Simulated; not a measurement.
# B2O6Ba2Na2, r2SCAN: a self-consistent calculation at fixed positions

Program: an electronic-structure code (development build), plane waves with its own PAW datasets. The cell matches entry 1537543 of the Crystallography Open Database, at 0.983 times its volume per atom.

## Input

Lengths are in Å, energies in eV and positions fractional. Keys for the starting density, mixing and convergence are left out.

```yaml
crystal:
  lattice:
    - [4.753101, 2.764564, 0.0]
    - [4.753101, -2.764564, 0.0]
    - [0.954846, 0.0, -6.062891]
  atoms:
    - { symbol: B, position: [0.8321, 0.8321, 0.7574] }
    - { symbol: B, position: [0.1679, 0.1679, 0.2426] }
    - { symbol: O, position: [0.7022, 0.7022, 0.6795] }
    - { symbol: O, position: [0.2978, 0.2978, 0.3205] }
    - { symbol: Ba, position: [0.16655, 0.16655, 0.75665] }
    - { symbol: Ba, position: [0.83345, 0.83345, 0.24335] }
    - { symbol: O, position: [0.6854, 0.1102, 0.7904] }
    - { symbol: O, position: [0.8898, 0.3146, 0.2096] }
    - { symbol: O, position: [0.3146, 0.8898, 0.2096] }
    - { symbol: O, position: [0.1102, 0.6854, 0.7904] }
    - { symbol: Na, position: [0.5, 0.5, 0.0] }
    - { symbol: Na, position: [0.5, 0.5, 0.5] }
kpoints:
  mp_grid: { grid: [4, 4, 3], shift: [0.0, 0.0, 0.0] }
magnetization:
  spin_polarized: false
scf:
  occupations: { method: tetrahedron }
  lower_state_search: "off"
hamiltonian:
  pseudopotentials: { kind: paw }
  xc: r2scan
basis:
  ecutwfc: 500
```

## Result

- Free energy: -18647.9782 eV per cell, -1553.9982 eV per atom (its zero depends on the PAW datasets)
- Valence electrons: 80
- k-points at the start of the run: 17
- Spin: not polarised

Electrons near each atom are the smooth valence density's integral over a sphere (radii in Å: B 1.15, O 0.95, Ba 1.40, Na 1.40). The spheres may overlap, only waves up to 11 Å⁻¹ are summed, and the values aren't ionic charges.

| Atom | Electrons |
|---|---|
| B 1 | 5.52 |
| B 2 | 5.52 |
| O 3 | 5.88 |
| O 4 | 5.88 |
| Ba 5 | 7.40 |
| Ba 6 | 7.40 |
| O 7 | 5.90 |
| O 8 | 5.90 |
| O 9 | 5.90 |
| O 10 | 5.90 |
| Na 11 | 8.44 |
| Na 12 | 8.39 |

Long-wave Fourier components of the smooth valence density, as the integral over the cell of the density times exp(-iG·r), in electrons:

| h k l | d, Å | Re | Im |
|---|---|---|---|
| 0 0 1 | 6.063 | 1.70 | 0.00 |
| 0 1 0 | 4.765 | -6.49 | 0.00 |
| 1 0 0 | 4.765 | -6.49 | 0.00 |
| 1 1 0 | 4.695 | 4.44 | 0.00 |
| 1 1 1 | 4.028 | -2.93 | 0.00 |
| 0 1 1 | 3.899 | -3.23 | 0.00 |
| 1 0 1 | 3.899 | -3.23 | 0.00 |
| 0 1 -1 | 3.610 | 8.66 | 0.00 |
| 1 0 -1 | 3.610 | 8.66 | 0.00 |
| 1 1 -1 | 3.461 | 13.1 | 0.00 |
| 0 0 2 | 3.031 | -18.2 | 0.00 |
| 1 -1 0 | 2.765 | 13.8 | 0.00 |
| 1 1 2 | 2.749 | 5.37 | 0.00 |
| 1 2 0 | 2.724 | -15.0 | 0.00 |

This state isn't known to be the ground state.
